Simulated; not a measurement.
# NaPb3DyPd3, r2SCAN +U: a self-consistent calculation at fixed positions

Program: an electronic-structure code (development build), plane waves with its own PAW datasets. The cell is a stack of two films. It was generated, and needn't be a real material.

## Input

Lengths are in Å, energies in eV and positions fractional. Keys for the starting density, mixing and convergence are left out.

```yaml
crystal:
  lattice:
    - [4.492426, 0.004196, -0.017504]
    - [0.004196, 4.462024, 0.003269]
    - [-0.039244, 0.007329, 10.006622]
  atoms:
    - { symbol: Na, position: [0.546374, 0.189521, 0.157649] }
    - { symbol: Pb, position: [0.97855, 0.714856, 0.148767] }
    - { symbol: Pb, position: [0.458122, 0.613982, 0.434571] }
    - { symbol: Pb, position: [0.011043, 0.227034, 0.42319] }
    - { symbol: Dy, position: [0.877082, 0.528466, 0.69086], spin: 5.0 }
    - { symbol: Pd, position: [0.378523, 0.002292, 0.700012], spin: 1.0 }
    - { symbol: Pd, position: [0.85024, 0.022811, 0.872712], spin: 1.0 }
    - { symbol: Pd, position: [0.416237, 0.594967, 0.900251], spin: 1.0 }
kpoints:
  mp_grid: { grid: [4, 4, 2], shift: [0.0, 0.5, 0.5] }
magnetization:
  spin_polarized: true
scf:
  occupations: { method: fermi_dirac }
hamiltonian:
  pseudopotentials: { kind: paw }
  xc: r2scan
  hubbard: { projectors: atomic, sites: [{ species: Dy, l: f, u_eff: 7.23 }] }
basis:
  ecutwfc: 500
```

## Result

- Free energy: -68826.9168 eV per cell, -8603.3646 eV per atom (its zero depends on the PAW datasets)
- Energy extrapolated to zero smearing: -68826.8539 eV per cell
- Valence electrons: 125
- k-points at the start of the run: 16
- Spin: collinear
- Total spin moment of the cell: about 5.1 μB

Electrons near each atom are the smooth valence density's integral over a sphere (radii in Å: Na 1.40, Pb 1.40, Dy 1.40, Pd 1.40). The spheres may overlap, only waves up to 11 Å⁻¹ are summed, and the values aren't ionic charges. The spin moments are the program's own, from other spheres that don't overlap.

| Atom | Electrons | Spin moment, μB |
|---|---|---|
| Na 1 | 8.31 | 0.00 |
| Pb 2 | 11.95 | 0.01 |
| Pb 3 | 12.15 | 0.00 |
| Pb 4 | 12.17 | 0.00 |
| Dy 5 | 17.65 | 5.08 |
| Pd 6 | 17.20 | -0.03 |
| Pd 7 | 17.19 | -0.03 |
| Pd 8 | 17.12 | -0.02 |

Eigenvalues of the Hubbard occupation matrices (spin up; spin down):

- Dy 5 4f: 1.00 1.00 1.00 1.00 1.00 1.00 1.00; 0.00 0.00 0.00 0.00 0.01 1.00 1.00

Long-wave Fourier components of the smooth valence density, as its integral over the cell times exp(-iG·r), in electrons:

| h k l | d, Å | Re | Im |
|---|---|---|---|
| 0 0 1 | 10.006 | 2.75 | 27.5 |
| 0 0 2 | 5.003 | -12.8 | 9.31 |
| 1 0 0 | 4.492 | -0.35 | 5.40 |
| 0 1 0 | 4.462 | -3.87 | 8.27 |
| 1 0 -1 | 4.110 | -0.07 | 9.82 |
| 1 0 1 | 4.086 | -5.95 | 2.74 |
| 0 1 1 | 4.077 | 1.39 | 13.3 |
| 0 1 -1 | 4.073 | 12.5 | 3.99 |
| 1 0 -2 | 3.356 | -5.80 | -0.14 |
| 0 0 3 | 3.336 | -9.40 | -12.7 |
| 0 1 2 | 3.333 | -7.06 | -0.37 |
| 1 0 2 | 3.330 | -1.91 | -9.82 |
| 0 1 -2 | 3.328 | -9.36 | 0.04 |
| 1 1 0 | 3.169 | 5.41 | -4.95 |

This state isn't known to be the ground state. An open f shell has many self-consistent states, and a run often ends in a higher one.
